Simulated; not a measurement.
# PbF2, r2SCAN: a self-consistent calculation at fixed positions

Program: an electronic-structure code (development build), plane waves with its own PAW datasets. The cell matches entry 9015789 of the Crystallography Open Database, at 0.967 times its volume per atom.

## Input

Lengths are in Å, energies in eV and positions fractional. Keys for the starting density, mixing and convergence are left out.

```yaml
crystal:
  lattice:
    - [0.0, 2.93252069, 2.93252069]
    - [2.93252069, 0.0, 2.93252069]
    - [2.93252069, 2.93252069, 0.0]
  atoms:
    - { symbol: Pb, position: [0.0, 0.0, 0.0] }
    - { symbol: F, position: [0.25, 0.25, 0.25] }
    - { symbol: F, position: [0.75, 0.75, 0.75] }
kpoints:
  mp_grid: { grid: [5, 5, 5], shift: [0.0, 0.0, 0.0] }
magnetization:
  spin_polarized: false
scf:
  occupations: { method: gaussian, width: 0.0138 }
  lower_state_search: "off"
hamiltonian:
  pseudopotentials: { kind: paw }
  xc: r2scan
basis:
  ecutwfc: 500
```

## Result

- Free energy: -13542.2274 eV per cell, -4514.0758 eV per atom (its zero depends on the PAW datasets)
- Energy extrapolated to zero smearing: -13542.2274 eV per cell
- Valence electrons: 28
- k-points at the start of the run: 10
- Spin: not polarised

Electrons near each atom are the smooth valence density's integral over a sphere (radii in Å: Pb 1.40, F 0.96). The spheres may overlap, only waves up to 11 Å⁻¹ are summed, and the values aren't ionic charges.

| Atom | Electrons |
|---|---|
| Pb 1 | 11.75 |
| F 2 | 6.72 |
| F 3 | 6.72 |

Long-wave Fourier components of the smooth valence density, as its integral over the cell times exp(-iG·r), in electrons:

| h k l | d, Å | Re | Im |
|---|---|---|---|
| 0 0 1 | 3.386 | 8.35 | 0.00 |
| 0 1 0 | 3.386 | 8.35 | 0.00 |
| 1 0 0 | 3.386 | 8.35 | 0.00 |
| 1 1 1 | 3.386 | 8.35 | 0.00 |
| 0 1 1 | 2.933 | -3.66 | 0.00 |
| 1 0 1 | 2.933 | -3.66 | 0.00 |
| 1 1 0 | 2.933 | -3.66 | 0.00 |
| 0 1 -1 | 2.074 | 13.0 | 0.00 |
| 1 0 -1 | 2.074 | 13.0 | 0.00 |
| 1 1 2 | 2.074 | 13.0 | 0.00 |
| 1 2 1 | 2.074 | 13.0 | 0.00 |
| 1 -1 0 | 2.074 | 13.0 | 0.00 |
| 2 1 1 | 2.074 | 13.0 | 0.00 |
| 0 1 2 | 1.768 | 3.42 | 0.00 |

This state isn't known to be the ground state.
